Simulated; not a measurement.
# Br4Au4, PBE: a self-consistent calculation at fixed positions

Program: an electronic-structure code (development build), plane waves with its own PAW datasets. The cell is strained, with displaced atoms. It was generated, and needn't be a real material.

## Input

Lengths are in Å, energies in eV and positions fractional. Keys for the starting density, mixing and convergence are left out.

```yaml
crystal:
  lattice:
    - [4.477514, -0.115213, -0.039772]
    - [-0.115213, 4.379317, -0.023552]
    - [-0.112447, -0.066588, 12.389631]
  atoms:
    - { symbol: Br, position: [0.252386, 0.255618, 0.156518] }
    - { symbol: Br, position: [0.242561, 0.227809, 0.66311] }
    - { symbol: Br, position: [0.760833, 0.767489, 0.343094] }
    - { symbol: Br, position: [0.729355, 0.746025, 0.84566] }
    - { symbol: Au, position: [0.002924, 0.017804, 0.999221] }
    - { symbol: Au, position: [0.495426, 0.989593, 0.501735] }
    - { symbol: Au, position: [0.479724, 0.495968, 0.99763] }
    - { symbol: Au, position: [0.000213, 0.518786, 0.495755] }
kpoints:
  mp_grid: { grid: [4, 4, 2], shift: [0.0, 0.5, 0.5] }
magnetization:
  spin_polarized: false
scf:
  occupations: { method: fermi_dirac }
  lower_state_search: "off"
hamiltonian:
  pseudopotentials: { kind: paw }
  xc: pbe
basis:
  ecutwfc: 420
```

## Result

- Free energy: -63730.8384 eV per cell, -7966.3548 eV per atom (its zero depends on the PAW datasets)
- Energy extrapolated to zero smearing: -63730.8383 eV per cell
- Valence electrons: 104
- k-points at the start of the run: 16
- Spin: not polarised

Electrons near each atom are the smooth valence density's integral over a sphere (radii in Å: Br 1.40, Au 1.40). The spheres may overlap, only waves up to 11 Å⁻¹ are summed, and the values aren't ionic charges.

| Atom | Electrons |
|---|---|
| Br 1 | 6.16 |
| Br 2 | 6.01 |
| Br 3 | 6.10 |
| Br 4 | 6.12 |
| Au 5 | 17.80 |
| Au 6 | 17.72 |
| Au 7 | 17.81 |
| Au 8 | 17.71 |

Long-wave Fourier components of the smooth valence density, as its integral over the cell times exp(-iG·r), in electrons:

| h k l | d, Å | Re | Im |
|---|---|---|---|
| 0 0 1 | 12.387 | 0.33 | 0.17 |
| 0 0 2 | 6.194 | 58.0 | 1.42 |
| 1 0 0 | 4.472 | -0.01 | -2.70 |
| 0 1 0 | 4.375 | 0.83 | 0.69 |
| 1 0 -1 | 4.231 | -0.71 | -0.61 |
| 1 0 1 | 4.182 | -0.33 | -2.98 |
| 0 1 -1 | 4.140 | -1.01 | -5.31 |
| 0 0 3 | 4.129 | 0.17 | -0.17 |
| 0 1 1 | 4.110 | -0.75 | -4.18 |
| 1 0 -2 | 3.658 | 13.9 | -2.44 |
| 1 0 2 | 3.595 | -13.3 | -1.56 |
| 0 1 -2 | 3.593 | 13.2 | 2.31 |
| 0 1 2 | 3.554 | -13.6 | -0.35 |
| 1 -1 0 | 3.212 | 12.3 | 1.63 |

This state isn't known to be the ground state.
